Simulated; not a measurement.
# PdCs2Cl6, a composed functional: a self-consistent calculation at fixed positions

Program: an electronic-structure code (development build), plane waves with its own PAW datasets. The cell is a known structure type with other elements put in, at an estimated volume. It was generated, and needn't be a real material.

## Input

Lengths are in Å, energies in eV and positions fractional. Keys for the starting density, mixing and convergence are left out.

```yaml
crystal:
  lattice:
    - [0.0, 5.130355, 5.130355]
    - [5.130355, 0.0, 5.130355]
    - [5.130355, 5.130355, 0.0]
  atoms:
    - { symbol: Pd, position: [0.0, 0.0, 0.0] }
    - { symbol: Cs, position: [0.25, 0.25, 0.25] }
    - { symbol: Cs, position: [0.75, 0.75, 0.75] }
    - { symbol: Cl, position: [0.77, 0.23, 0.23] }
    - { symbol: Cl, position: [0.23, 0.77, 0.23] }
    - { symbol: Cl, position: [0.23, 0.77, 0.77] }
    - { symbol: Cl, position: [0.77, 0.23, 0.77] }
    - { symbol: Cl, position: [0.23, 0.23, 0.77] }
    - { symbol: Cl, position: [0.77, 0.77, 0.23] }
kpoints:
  mp_grid: { grid: [2, 2, 2], shift: [0, 0, 0] }
magnetization:
  spin_polarized: false
scf:
  occupations: { method: gaussian, width: 0.0436 }
hamiltonian:
  pseudopotentials: { kind: paw }
  xc: { exchange: pbe, correlation: pbe, exx: { coeff: 0.341 } }
basis:
  ecutwfc: 420
```

## Result

The hybrid ran on the mesh above. Its free energy and density were then corrected to a 3×3×3 mesh, by adding the change that a PBE run showed between the two meshes.

- Free energy: -24822.9976 eV per cell, -2758.1108 eV per atom (its zero depends on the PAW datasets)
- Valence electrons: 78
- k-points at the start of the run: 3
- Spin: not polarised

Electrons near each atom are the smooth valence density's integral over a sphere (radii in Å: Pd 1.40, Cs 1.40, Cl 1.28). The spheres may overlap, only waves up to 11 Å⁻¹ are summed, and the values aren't ionic charges.

| Atom | Electrons |
|---|---|
| Pd 1 | 17.33 |
| Cs 2 | 6.69 |
| Cs 3 | 6.69 |
| Cl 4 | 6.20 |
| Cl 5 | 6.20 |
| Cl 6 | 6.20 |
| Cl 7 | 6.20 |
| Cl 8 | 6.20 |
| Cl 9 | 6.20 |

Long-wave Fourier components of the smooth valence density, as its integral over the cell times exp(-iG·r), in electrons:

| h k l | d, Å | Re | Im |
|---|---|---|---|
| 0 0 1 | 5.924 | 20.2 | 0.00 |
| 0 1 0 | 5.924 | 20.2 | 0.00 |
| 1 0 0 | 5.924 | 20.2 | 0.00 |
| 1 1 1 | 5.924 | 20.2 | 0.00 |
| 0 1 1 | 5.130 | 14.6 | 0.00 |
| 1 0 1 | 5.130 | 14.6 | 0.00 |
| 1 1 0 | 5.130 | 14.6 | 0.00 |
| 0 1 -1 | 3.628 | 12.8 | 0.00 |
| 1 0 -1 | 3.628 | 12.8 | 0.00 |
| 1 1 2 | 3.628 | 12.8 | 0.00 |
| 1 2 1 | 3.628 | 12.8 | 0.00 |
| 1 -1 0 | 3.628 | 12.8 | 0.00 |
| 2 1 1 | 3.628 | 12.8 | 0.00 |
| 0 1 2 | 3.094 | 10.8 | 0.00 |

This state isn't known to be the ground state.
